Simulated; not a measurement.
# H8Li2B2, r2SCAN: a self-consistent calculation at fixed positions

Program: an electronic-structure code (development build), plane waves with its own PAW datasets. The cell is strained, with displaced atoms. It was generated, and needn't be a real material.

## Input

Lengths are in Å, energies in eV and positions fractional. Keys for the starting density, mixing and convergence are left out.

```yaml
crystal:
  lattice:
    - [-6.297122, -0.054934, 0.002941]
    - [-0.023808, -2.5894, 2.637835]
    - [0.021395, 2.55473, 2.603067]
  atoms:
    - { symbol: H, position: [0.754003, 0.214935, 0.762007] }
    - { symbol: H, position: [0.251231, 0.759272, 0.252656] }
    - { symbol: Li, position: [0.012484, 0.022917, 0.010915] }
    - { symbol: Li, position: [0.489818, 0.990992, 0.982676] }
    - { symbol: B, position: [0.753973, 0.02836, 0.507027] }
    - { symbol: B, position: [0.27316, 0.507097, 0.997013] }
    - { symbol: H, position: [0.884768, 0.838694, 0.469048] }
    - { symbol: H, position: [0.096474, 0.462656, 0.844964] }
    - { symbol: H, position: [0.600466, 0.820034, 0.431396] }
    - { symbol: H, position: [0.402137, 0.465787, 0.826764] }
    - { symbol: H, position: [0.766963, 0.23457, 0.283142] }
    - { symbol: H, position: [0.2539, 0.238554, 0.235966] }
kpoints:
  mp_grid: { grid: [3, 5, 5], shift: [0.0, 0.5, 0.5] }
magnetization:
  spin_polarized: false
scf:
  occupations: { method: gaussian, width: 0.1122 }
  lower_state_search: "off"
hamiltonian:
  pseudopotentials: { kind: paw }
  xc: r2scan
basis:
  ecutwfc: 500
```

## Result

- Free energy: -853.3891 eV per cell, -71.1158 eV per atom (its zero depends on the PAW datasets)
- Energy extrapolated to zero smearing: -853.3891 eV per cell
- Valence electrons: 20
- k-points at the start of the run: 38
- Spin: not polarised

Electrons near each atom are the smooth valence density's integral over a sphere (radii in Å: H 0.66, Li 1.40, B 1.15). The spheres may overlap, only waves up to 11 Å⁻¹ are summed, and the values aren't ionic charges.

| Atom | Electrons |
|---|---|
| H 1 | 0.82 |
| H 2 | 0.71 |
| Li 3 | 2.91 |
| Li 4 | 2.94 |
| B 5 | 3.93 |
| B 6 | 3.63 |
| H 7 | 0.89 |
| H 8 | 0.78 |
| H 9 | 0.75 |
| H 10 | 0.94 |
| H 11 | 0.88 |
| H 12 | 0.74 |

Long-wave Fourier components of the smooth valence density, as its integral over the cell times exp(-iG·r), in electrons:

| h k l | d, Å | Re | Im |
|---|---|---|---|
| 1 0 0 | 6.296 | -0.26 | -0.20 |
| 0 1 0 | 3.696 | 3.63 | -1.02 |
| 0 0 1 | 3.646 | 3.27 | -0.56 |
| 1 1 0 | 3.205 | 1.09 | 3.88 |
| 1 0 -1 | 3.172 | 0.28 | -4.76 |
| 1 -1 0 | 3.169 | -0.49 | 4.92 |
| 2 0 0 | 3.148 | -1.45 | 0.78 |
| 1 0 1 | 3.139 | -0.75 | -5.19 |
| 0 1 1 | 2.620 | 0.44 | -2.30 |
| 0 1 -1 | 2.572 | -0.47 | 0.10 |
| 1 1 1 | 2.420 | -0.58 | -0.74 |
| 1 -1 -1 | 2.418 | 0.31 | 0.29 |
| 2 1 0 | 2.412 | 2.79 | 1.19 |
| 2 0 -1 | 2.397 | 3.35 | -1.42 |

This state isn't known to be the ground state.
